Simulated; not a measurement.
# Ta3Ge6, a composed functional: a self-consistent calculation at fixed positions

Program: an electronic-structure code (development build), plane waves with its own PAW datasets. The cell is strained, with displaced atoms. It was generated, and needn't be a real material.

## Input

Lengths are in Å, energies in eV and positions fractional. Keys for the starting density, mixing and convergence are left out.

```yaml
crystal:
  lattice:
    - [2.404248, 4.24944, 0.03708]
    - [-2.414345, 4.25527, 0.130621]
    - [-0.144331, 0.149393, 7.427959]
  atoms:
    - { symbol: Ta, position: [0.504983, 0.483716, 0.484996] }
    - { symbol: Ta, position: [0.520981, 0.929148, 0.830718] }
    - { symbol: Ta, position: [0.020187, 0.52538, 0.180449] }
    - { symbol: Ge, position: [0.205434, 0.118163, 0.479439] }
    - { symbol: Ge, position: [0.793934, 0.347568, 0.836612] }
    - { symbol: Ge, position: [0.592474, 0.185791, 0.158339] }
    - { symbol: Ge, position: [0.852301, 0.799525, 0.501626] }
    - { symbol: Ge, position: [0.244282, 0.636785, 0.825144] }
    - { symbol: Ge, position: [0.329487, 0.822482, 0.18521] }
kpoints:
  mp_grid: { grid: [4, 4, 3], shift: [0.0, 0.0, 0.5] }
magnetization:
  spin_polarized: false
scf:
  occupations: { method: gaussian, width: 0.0684 }
  lower_state_search: "off"
hamiltonian:
  pseudopotentials: { kind: paw }
  xc: { exchange: r2scan, correlation: pbe }
basis:
  ecutwfc: 500
```

## Result

- Free energy: -55638.2923 eV per cell, -6182.0325 eV per atom (its zero depends on the PAW datasets)
- Energy extrapolated to zero smearing: -55638.2888 eV per cell
- Valence electrons: 123
- k-points at the start of the run: 26
- Spin: not polarised

Electrons near each atom are the smooth valence density's integral over a sphere (radii in Å: Ta 1.40, Ge 1.40). The spheres may overlap, only waves up to 11 Å⁻¹ are summed, and the values aren't ionic charges.

| Atom | Electrons |
|---|---|
| Ta 1 | 11.19 |
| Ta 2 | 11.19 |
| Ta 3 | 11.27 |
| Ge 4 | 13.21 |
| Ge 5 | 13.27 |
| Ge 6 | 13.26 |
| Ge 7 | 13.12 |
| Ge 8 | 13.32 |
| Ge 9 | 13.30 |

Long-wave Fourier components of the smooth valence density, as its integral over the cell times exp(-iG·r), in electrons:

| h k l | d, Å | Re | Im |
|---|---|---|---|
| 0 0 1 | 7.419 | -2.02 | -3.13 |
| 1 1 0 | 4.250 | 4.29 | 0.30 |
| 0 1 0 | 4.192 | -2.33 | 6.67 |
| 1 0 0 | 4.188 | -10.3 | -5.69 |
| 1 1 1 | 3.753 | 11.0 | 6.92 |
| 0 1 1 | 3.736 | -7.34 | -8.31 |
| 0 0 2 | 3.710 | -3.51 | 5.38 |
| 1 0 -1 | 3.669 | -0.78 | 0.13 |
| 1 1 -1 | 3.626 | 2.12 | -4.37 |
| 1 0 1 | 3.625 | -13.3 | 2.77 |
| 0 1 -1 | 3.569 | -3.10 | 3.79 |
| 0 1 2 | 2.855 | 6.00 | -9.00 |
| 1 1 2 | 2.851 | 1.82 | 6.17 |
| 1 0 -2 | 2.796 | 6.90 | 1.28 |

This state isn't known to be the ground state.
